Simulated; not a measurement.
# Pt12B3Pr4, RPBE: a self-consistent calculation at fixed positions

Program: an electronic-structure code (development build), plane waves with its own PAW datasets. The cell is a crystal's, with a point defect. It was generated, and needn't be a real material.

## Input

Lengths are in Å, energies in eV and positions fractional. Keys for the starting density, mixing and convergence are left out.

```yaml
crystal:
  lattice:
    - [8.011149, -0.002802, 0.010171]
    - [-0.002802, 8.04281, 0.075008]
    - [0.006442, 0.047511, 5.112278]
  atoms:
    - { symbol: Pt, position: [0.010081, 0.243805, 0.494792] }
    - { symbol: Pt, position: [0.005466, 0.745872, 0.504233] }
    - { symbol: Pt, position: [0.504845, 0.252777, 0.506322] }
    - { symbol: Pt, position: [0.500373, 0.748814, 0.510659] }
    - { symbol: Pt, position: [0.243159, 0.9905, 0.507195] }
    - { symbol: Pt, position: [0.256202, 0.496229, 0.497642] }
    - { symbol: Pt, position: [0.744708, 0.992385, 0.487602] }
    - { symbol: Pt, position: [0.750294, 0.507556, 0.495569] }
    - { symbol: B, position: [0.25489, 0.243669, 0.68553] }
    - { symbol: B, position: [0.250019, 0.752745, 0.665664] }
    - { symbol: B, position: [0.750297, 0.244327, 0.660299] }
    - { symbol: Pr, position: [0.999695, 0.006947, 0.000714] }
    - { symbol: Pr, position: [0.99737, 0.501443, 0.001602] }
    - { symbol: Pr, position: [0.496435, 0.003434, 0.009828] }
    - { symbol: Pr, position: [0.494245, 0.502261, 0.994532] }
    - { symbol: Pt, position: [0.241715, 0.255377, 0.10978] }
    - { symbol: Pt, position: [0.250424, 0.750131, 0.113066] }
    - { symbol: Pt, position: [0.748638, 0.242357, 0.106111] }
    - { symbol: Pt, position: [0.752524, 0.75906, 0.124643] }
kpoints:
  mp_grid: { grid: [3, 3, 4], shift: [0.0, 0.5, 0.0] }
magnetization:
  spin_polarized: false
scf:
  occupations: { method: fermi_dirac }
  lower_state_search: "off"
hamiltonian:
  pseudopotentials: { kind: paw }
  xc: rpbe
basis:
  ecutwfc: 420
```

## Result

- Free energy: -178704.0458 eV per cell, -9405.4761 eV per atom (its zero depends on the PAW datasets)
- Energy extrapolated to zero smearing: -178703.2177 eV per cell
- Valence electrons: 277
- k-points at the start of the run: 19
- Spin: not polarised

Electrons near each atom are the smooth valence density's integral over a sphere (radii in Å: Pt 1.40, B 1.15, Pr 1.40). The spheres may overlap, only waves up to 11 Å⁻¹ are summed, and the values aren't ionic charges.

| Atom | Electrons |
|---|---|
| Pt 1 | 17.13 |
| Pt 2 | 17.06 |
| Pt 3 | 17.15 |
| Pt 4 | 17.05 |
| Pt 5 | 17.20 |
| Pt 6 | 17.12 |
| Pt 7 | 17.03 |
| Pt 8 | 16.97 |
| B 9 | 2.99 |
| B 10 | 3.13 |
| B 11 | 2.93 |
| Pr 12 | 10.50 |
| Pr 13 | 10.47 |
| Pr 14 | 10.48 |
| Pr 15 | 10.46 |
| Pt 16 | 17.22 |
| Pt 17 | 17.15 |
| Pt 18 | 17.14 |
| Pt 19 | 17.07 |

Long-wave Fourier components of the smooth valence density, as its integral over the cell times exp(-iG·r), in electrons:

| h k l | d, Å | Re | Im |
|---|---|---|---|
| 0 1 0 | 8.042 | 1.22 | -0.89 |
| 1 0 0 | 8.011 | 0.39 | -4.11 |
| 1 -1 0 | 5.678 | -0.20 | 2.70 |
| 1 1 0 | 5.673 | 2.76 | 1.44 |
| 0 0 1 | 5.112 | -40.0 | -33.0 |
| 0 1 1 | 4.351 | 2.97 | -3.81 |
| 1 0 1 | 4.314 | 5.31 | -1.18 |
| 1 0 -1 | 4.304 | -3.24 | 2.78 |
| 0 1 -1 | 4.278 | -1.15 | -1.44 |
| 0 2 0 | 4.021 | -28.2 | 0.33 |
| 2 0 0 | 4.006 | -28.1 | -4.23 |
| 1 1 1 | 3.826 | 1.31 | 4.12 |
| 1 -1 -1 | 3.821 | -4.92 | 3.71 |
| 1 -1 1 | 3.778 | 1.75 | 0.34 |

This state isn't known to be the ground state.
